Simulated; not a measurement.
# K2Sb2In2O7, PBE: a self-consistent calculation at fixed positions

Program: an electronic-structure code (development build), plane waves with its own PAW datasets. The cell is a known structure type with other elements put in, then strained and with its atoms displaced. It was generated, and needn't be a real material.

## Input

Lengths are in Å, energies in eV and positions fractional. Keys for the starting density, mixing and convergence are left out.

```yaml
crystal:
  lattice:
    - [5.786507, 0.011472, 0.028418]
    - [-2.883319, 5.044269, -0.01025]
    - [0.04059, 0.00653, 8.195533]
  atoms:
    - { symbol: K, position: [0.285893, 0.634012, 0.613415] }
    - { symbol: K, position: [0.692701, 0.360507, 0.407891] }
    - { symbol: Sb, position: [0.363864, 0.714331, 0.112691] }
    - { symbol: Sb, position: [0.663799, 0.330726, 0.819009] }
    - { symbol: In, position: [0.005259, 0.000441, 0.212289] }
    - { symbol: In, position: [0.016875, 0.979752, 0.79252] }
    - { symbol: O, position: [0.165219, 0.831897, 0.304611] }
    - { symbol: O, position: [0.191882, 0.371117, 0.289445] }
    - { symbol: O, position: [0.624197, 0.804037, 0.274567] }
    - { symbol: O, position: [0.821571, 0.144558, 0.715701] }
    - { symbol: O, position: [0.330985, 0.170627, 0.7115] }
    - { symbol: O, position: [0.825948, 0.609425, 0.708126] }
    - { symbol: O, position: [0.002578, 0.032453, 0.996069] }
kpoints:
  mp_grid: { grid: [4, 4, 3], shift: [0.5, 0.5, 0.5] }
magnetization:
  spin_polarized: false
scf:
  occupations: { method: fermi_dirac }
  lower_state_search: "off"
hamiltonian:
  pseudopotentials: { kind: paw }
  xc: pbe
basis:
  ecutwfc: 420
```

## Result

- Free energy: -31205.3773 eV per cell, -2400.4136 eV per atom (its zero depends on the PAW datasets)
- Energy extrapolated to zero smearing: -31205.3773 eV per cell
- Valence electrons: 116
- k-points at the start of the run: 24
- Spin: not polarised

Electrons near each atom are the smooth valence density's integral over a sphere (radii in Å: K 1.40, Sb 1.40, In 1.40, O 0.95). The spheres may overlap, only waves up to 11 Å⁻¹ are summed, and the values aren't ionic charges.

| Atom | Electrons |
|---|---|
| K 1 | 7.83 |
| K 2 | 7.83 |
| Sb 3 | 13.18 |
| Sb 4 | 14.42 |
| In 5 | 12.87 |
| In 6 | 13.41 |
| O 7 | 5.71 |
| O 8 | 5.61 |
| O 9 | 5.76 |
| O 10 | 5.81 |
| O 11 | 5.96 |
| O 12 | 5.99 |
| O 13 | 6.02 |

Long-wave Fourier components of the smooth valence density, as its integral over the cell times exp(-iG·r), in electrons:

| h k l | d, Å | Re | Im |
|---|---|---|---|
| 0 0 1 | 8.195 | 6.39 | 4.35 |
| 0 1 0 | 5.050 | 10.9 | 1.32 |
| 1 0 0 | 5.029 | 11.3 | -1.58 |
| 1 -1 0 | 5.012 | 8.91 | -2.62 |
| 1 0 1 | 4.304 | -12.3 | -0.69 |
| 0 1 1 | 4.302 | 31.9 | 0.81 |
| 0 1 -1 | 4.296 | -7.54 | 6.25 |
| 1 -1 1 | 4.291 | 27.3 | 2.66 |
| 1 0 -1 | 4.269 | 20.1 | -3.15 |
| 1 -1 -1 | 4.261 | -11.7 | 6.89 |
| 0 0 2 | 4.098 | -40.3 | -1.81 |
| 1 0 2 | 3.191 | -26.5 | -1.29 |
| 1 -1 2 | 3.184 | 8.12 | 8.97 |
| 0 1 2 | 3.184 | 7.55 | 3.25 |

This state isn't known to be the ground state.
